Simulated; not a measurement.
# Cl4Cu2PbN2, PBE: a self-consistent calculation at fixed positions

Program: an electronic-structure code (development build), plane waves with its own PAW datasets. The cell is a stack of two films. It was generated, and needn't be a real material.

## Input

Lengths are in Å, energies in eV and positions fractional. Keys for the starting density, mixing and convergence are left out.

```yaml
crystal:
  lattice:
    - [4.063617, 0.049826, 0.160044]
    - [-1.841587, -3.409618, 0.01794]
    - [0.557628, -0.374224, 14.922673]
  atoms:
    - { symbol: Cl, position: [0.145268, 0.594904, 0.071976] }
    - { symbol: Cl, position: [0.10432, 0.033566, 0.406913] }
    - { symbol: Cl, position: [0.596405, 0.807911, 0.243157] }
    - { symbol: Cl, position: [0.598909, 0.243847, 0.581102] }
    - { symbol: Cu, position: [0.373753, 0.167984, 0.16723] }
    - { symbol: Cu, position: [0.355993, 0.657556, 0.485493] }
    - { symbol: Pb, position: [0.670292, 0.651267, 0.94371] }
    - { symbol: "N", position: [0.626391, 0.624166, 0.706107] }
    - { symbol: "N", position: [0.00615, 0.304446, 0.869811] }
kpoints:
  mp_grid: { grid: [5, 5, 2], shift: [0.5, 0.0, 0.0] }
magnetization:
  spin_polarized: false
scf:
  occupations: { method: fermi_dirac }
  lower_state_search: "off"
hamiltonian:
  pseudopotentials: { kind: paw }
  xc: pbe
basis:
  ecutwfc: 420
```

## Result

- Free energy: -30235.2486 eV per cell, -3359.4721 eV per atom (its zero depends on the PAW datasets)
- Energy extrapolated to zero smearing: -30235.0732 eV per cell
- Valence electrons: 90
- k-points at the start of the run: 26
- Spin: not polarised

Electrons near each atom are the smooth valence density's integral over a sphere (radii in Å: Cl 1.28, Cu 1.40, Pb 1.40, N 1.02). The spheres may overlap, only waves up to 11 Å⁻¹ are summed, and the values aren't ionic charges.

| Atom | Electrons |
|---|---|
| Cl 1 | 6.23 |
| Cl 2 | 6.15 |
| Cl 3 | 6.19 |
| Cl 4 | 6.02 |
| Cu 5 | 18.15 |
| Cu 6 | 18.01 |
| Pb 7 | 11.86 |
| N 8 | 4.03 |
| N 9 | 4.32 |

Long-wave Fourier components of the smooth valence density, as its integral over the cell times exp(-iG·r), in electrons:

| h k l | d, Å | Re | Im |
|---|---|---|---|
| 0 0 1 | 14.873 | 0.13 | -15.1 |
| 0 0 2 | 7.437 | 16.8 | -6.95 |
| 0 0 3 | 4.958 | -27.1 | 4.90 |
| 0 0 4 | 3.718 | 4.59 | 26.8 |
| 1 0 0 | 3.541 | -24.1 | -14.4 |
| 1 0 1 | 3.518 | -11.4 | 18.1 |
| 1 -1 0 | 3.415 | 8.29 | 2.55 |
| 0 1 0 | 3.383 | -7.11 | 6.43 |
| 1 0 -1 | 3.375 | 22.4 | 1.80 |
| 1 -1 1 | 3.355 | 0.06 | -14.9 |
| 0 1 1 | 3.337 | -5.25 | -22.2 |
| 1 0 2 | 3.318 | -9.14 | 6.95 |
| 1 -1 -1 | 3.303 | 17.0 | -14.3 |
| 0 1 -1 | 3.262 | 7.41 | 2.81 |

This state isn't known to be the ground state.
